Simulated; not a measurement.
# V8P8, PBE: a self-consistent calculation at fixed positions

Program: an electronic-structure code (development build), plane waves with its own PAW datasets. The cell is disordered. It was generated, and needn't be a real material.

## Input

Lengths are in Å, energies in eV and positions fractional. Keys for the starting density, mixing and convergence are left out.

```yaml
crystal:
  lattice:
    - [6.078041, 0.708631, 0.256322]
    - [-0.227572, 6.227354, -1.172718]
    - [-0.047365, -1.353172, 6.084353]
  atoms:
    - { symbol: V, position: [0.108907, 0.161493, 0.988286] }
    - { symbol: V, position: [0.946894, 0.299131, 0.422451] }
    - { symbol: V, position: [0.581629, 0.500209, 0.666251] }
    - { symbol: V, position: [0.76988, 0.898913, 0.843308] }
    - { symbol: V, position: [0.063428, 0.551376, 0.916339] }
    - { symbol: V, position: [0.29127, 0.889311, 0.291047] }
    - { symbol: V, position: [0.671242, 0.708728, 0.380747] }
    - { symbol: V, position: [0.45317, 0.41047, 0.036136] }
    - { symbol: P, position: [0.282347, 0.265384, 0.600565] }
    - { symbol: P, position: [0.33873, 0.817981, 0.88804] }
    - { symbol: P, position: [0.430175, 0.992261, 0.676351] }
    - { symbol: P, position: [0.89519, 0.900314, 0.208355] }
    - { symbol: P, position: [0.794515, 0.265823, 0.818868] }
    - { symbol: P, position: [0.007245, 0.989025, 0.587769] }
    - { symbol: P, position: [0.221305, 0.555646, 0.430539] }
    - { symbol: P, position: [0.497673, 0.208501, 0.296572] }
kpoints:
  mp_grid: { grid: [3, 3, 3], shift: [0.0, 0.0, 0.0] }
magnetization:
  spin_polarized: false
scf:
  occupations: { method: tetrahedron }
  lower_state_search: "off"
hamiltonian:
  pseudopotentials: { kind: paw }
  xc: pbe
basis:
  ecutwfc: 420
```

## Result

- Free energy: -29344.5805 eV per cell, -1834.0363 eV per atom (its zero depends on the PAW datasets)
- Valence electrons: 144
- k-points at the start of the run: 14
- Spin: not polarised

Electrons near each atom are the smooth valence density's integral over a sphere (radii in Å: V 1.40, P 1.39). The spheres may overlap, only waves up to 11 Å⁻¹ are summed, and the values aren't ionic charges.

| Atom | Electrons |
|---|---|
| V 1 | 12.55 |
| V 2 | 12.46 |
| V 3 | 12.67 |
| V 4 | 12.45 |
| V 5 | 12.38 |
| V 6 | 12.75 |
| V 7 | 12.24 |
| V 8 | 12.39 |
| P 9 | 5.59 |
| P 10 | 5.13 |
| P 11 | 5.39 |
| P 12 | 5.04 |
| P 13 | 5.25 |
| P 14 | 5.33 |
| P 15 | 4.64 |
| P 16 | 4.89 |

Long-wave Fourier components of the smooth valence density, as the integral over the cell of the density times exp(-iG·r), in electrons:

| h k l | d, Å | Re | Im |
|---|---|---|---|
| 1 0 0 | 6.105 | 0.88 | -1.93 |
| 0 1 0 | 5.811 | -5.36 | -1.67 |
| 0 0 1 | 5.726 | 4.54 | 3.82 |
| 0 1 -1 | 5.244 | -2.37 | 1.61 |
| 1 1 0 | 4.388 | 1.31 | -13.7 |
| 1 0 1 | 4.260 | -3.80 | -10.2 |
| 1 0 -1 | 4.097 | 17.0 | -12.3 |
| 1 1 -1 | 4.051 | 11.2 | 21.9 |
| 1 -1 0 | 4.050 | 18.4 | 7.26 |
| 1 -1 1 | 3.908 | 1.25 | 6.49 |
| 0 1 1 | 3.453 | 3.45 | -10.7 |
| 0 2 -1 | 3.139 | 6.43 | -19.2 |
| 1 1 1 | 3.102 | -14.0 | 19.1 |
| 0 1 -2 | 3.099 | -2.02 | -24.2 |

This state isn't known to be the ground state.
